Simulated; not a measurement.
# Al2C6Ti8, r2SCAN: a self-consistent calculation at fixed positions

Program: an electronic-structure code (development build), plane waves with its own PAW datasets. The cell is a known structure type with other elements put in, at an estimated volume. It was generated, and needn't be a real material.

## Input

Lengths are in Å, energies in eV and positions fractional. Keys for the starting density, mixing and convergence are left out.

```yaml
crystal:
  lattice:
    - [1.474715, 2.554279, 0.0]
    - [-1.474715, 2.554279, 0.0]
    - [0.0, 0.0, 23.070829]
  atoms:
    - { symbol: Al, position: [0.3333, 0.3334, 0.25] }
    - { symbol: Al, position: [0.6666, 0.6667, 0.75] }
    - { symbol: C, position: [0.0, 0.0, 0.0] }
    - { symbol: C, position: [0.0, 0.0, 0.5] }
    - { symbol: Ti, position: [0.0, 0.0, 0.1547] }
    - { symbol: Ti, position: [0.0, 0.0, 0.6547] }
    - { symbol: Ti, position: [0.0, 0.0, 0.3453] }
    - { symbol: Ti, position: [0.0, 0.0, 0.8453] }
    - { symbol: Ti, position: [0.3333, 0.3334, 0.0542] }
    - { symbol: Ti, position: [0.6666, 0.6667, 0.5542] }
    - { symbol: Ti, position: [0.3333, 0.3334, 0.4458] }
    - { symbol: Ti, position: [0.6667, 0.6667, 0.9458] }
    - { symbol: C, position: [0.6667, 0.6666, 0.10496] }
    - { symbol: C, position: [0.3334, 0.3333, 0.60496] }
    - { symbol: C, position: [0.6667, 0.6666, 0.39504] }
    - { symbol: C, position: [0.3333, 0.3333, 0.89504] }
kpoints:
  mp_grid: { grid: [7, 7, 1], shift: [0.0, 0.0, 0.0] }
magnetization:
  spin_polarized: false
scf:
  occupations: { method: fermi_dirac }
  lower_state_search: "off"
hamiltonian:
  pseudopotentials: { kind: paw }
  xc: r2scan
basis:
  ecutwfc: 500
```

## Result

- Free energy: -22638.4795 eV per cell, -1414.9050 eV per atom (its zero depends on the PAW datasets)
- Energy extrapolated to zero smearing: -22638.3888 eV per cell
- Valence electrons: 126
- k-points at the start of the run: 25
- Spin: not polarised

Electrons near each atom are the smooth valence density's integral over a sphere (radii in Å: Al 1.40, C 1.06, Ti 1.40). The spheres may overlap, only waves up to 11 Å⁻¹ are summed, and the values aren't ionic charges.

| Atom | Electrons |
|---|---|
| Al 1 | 2.27 |
| Al 2 | 2.27 |
| C 3 | 4.06 |
| C 4 | 4.06 |
| Ti 5 | 11.55 |
| Ti 6 | 11.55 |
| Ti 7 | 11.55 |
| Ti 8 | 11.55 |
| Ti 9 | 11.96 |
| Ti 10 | 11.96 |
| Ti 11 | 11.96 |
| Ti 12 | 11.96 |
| C 13 | 4.20 |
| C 14 | 4.20 |
| C 15 | 4.20 |
| C 16 | 4.20 |

Long-wave Fourier components of the smooth valence density, as its integral over the cell times exp(-iG·r), in electrons:

| h k l | d, Å | Re | Im |
|---|---|---|---|
| 0 0 2 | 11.535 | 25.2 | 0.00 |
| 0 0 4 | 5.768 | -23.0 | 0.00 |
| 0 0 6 | 3.845 | 11.0 | 0.00 |
| 0 0 8 | 2.884 | -13.0 | 0.00 |
| 0 1 0 | 2.554 | 12.3 | 0.00 |
| 1 0 0 | 2.554 | 12.3 | 0.00 |
| 1 1 0 | 2.554 | 12.3 | 0.00 |
| 1 0 1 | 2.539 | -3.38 | 0.00 |
| 1 0 -1 | 2.539 | 3.39 | 0.00 |
| 0 1 1 | 2.539 | -3.38 | 0.00 |
| 0 1 -1 | 2.539 | 3.38 | 0.00 |
| 1 1 1 | 2.539 | 3.38 | 0.00 |
| 1 1 -1 | 2.539 | -3.39 | 0.00 |
| 1 0 2 | 2.494 | -15.5 | 0.00 |

This state isn't known to be the ground state.
